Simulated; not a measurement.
# La2Al8Co2, PBE with spin-orbit coupling: a self-consistent calculation at fixed positions

Program: an electronic-structure code (development build), plane waves with its own PAW datasets. The cell matches entry 1529171 of the Crystallography Open Database, at 0.985 times its volume per atom.

## Input

Lengths are in Å, energies in eV and positions fractional. Keys for the starting density, mixing and convergence are left out.

```yaml
crystal:
  lattice:
    - [7.663211, 0.0, 0.0]
    - [0.0, 4.061969, 0.0]
    - [0.0, 0.0, 6.988538]
  atoms:
    - { symbol: La, position: [0.25, 0.0, 0.388] }
    - { symbol: La, position: [0.75, 0.0, 0.612] }
    - { symbol: Al, position: [0.0, 0.0, 0.0] }
    - { symbol: Al, position: [0.5, 0.0, 0.0] }
    - { symbol: Al, position: [0.25, 0.5, 0.022] }
    - { symbol: Al, position: [0.75, 0.5, 0.978] }
    - { symbol: Co, position: [0.25, 0.0, 0.813] }
    - { symbol: Co, position: [0.75, 0.0, 0.187] }
    - { symbol: Al, position: [0.061, 0.5, 0.708] }
    - { symbol: Al, position: [0.439, 0.5, 0.708] }
    - { symbol: Al, position: [0.561, 0.5, 0.292] }
    - { symbol: Al, position: [0.939, 0.5, 0.292] }
kpoints:
  mp_grid: { grid: [3, 5, 3], shift: [0.5, 0.0, 0.0] }
magnetization:
  noncollinear: true
  spin_orbit: true
scf:
  occupations: { method: fermi_dirac }
hamiltonian:
  pseudopotentials: { kind: paw_fr }
  xc: pbe
basis:
  ecutwfc: 420
```

## Result

- Free energy: -27069.7096 eV per cell, -2255.8091 eV per atom (its zero depends on the PAW datasets)
- Energy extrapolated to zero smearing: -27069.6536 eV per cell
- Valence electrons: 80
- k-points at the start of the run: 12
- Spin: spinor wavefunctions, with every site's spin moment under 0.01 μB

Electrons near each atom are the smooth valence density's integral over a sphere (radii in Å: La 1.40, Al 1.40, Co 1.39). The spheres may overlap, only waves up to 11 Å⁻¹ are summed, and the values aren't ionic charges.

| Atom | Electrons |
|---|---|
| La 1 | 8.27 |
| La 2 | 8.27 |
| Al 3 | 2.37 |
| Al 4 | 2.37 |
| Al 5 | 2.32 |
| Al 6 | 2.32 |
| Co 7 | 17.04 |
| Co 8 | 17.04 |
| Al 9 | 2.16 |
| Al 10 | 2.16 |
| Al 11 | 2.16 |
| Al 12 | 2.16 |

Long-wave Fourier components of the smooth valence density, as its integral over the cell times exp(-iG·r), in electrons:

| h k l | d, Å | Re | Im |
|---|---|---|---|
| 0 0 1 | 6.989 | 5.42 | 0.00 |
| 1 0 1 | 5.164 | 20.5 | 0.00 |
| 1 0 -1 | 5.164 | -20.5 | 0.00 |
| 0 1 0 | 4.062 | 35.9 | 0.00 |
| 2 0 0 | 3.832 | -36.5 | 0.00 |
| 0 1 1 | 3.512 | 3.74 | 0.00 |
| 0 1 -1 | 3.512 | 3.74 | 0.00 |
| 0 0 2 | 3.494 | -17.2 | 0.00 |
| 2 0 1 | 3.360 | -3.66 | 0.00 |
| 2 0 -1 | 3.360 | -3.66 | 0.00 |
| 1 1 1 | 3.193 | 17.7 | 0.00 |
| 1 1 -1 | 3.193 | -17.7 | 0.00 |
| 1 -1 1 | 3.193 | 17.7 | 0.00 |
| 1 -1 -1 | 3.193 | -17.7 | 0.00 |

This state isn't known to be the ground state.
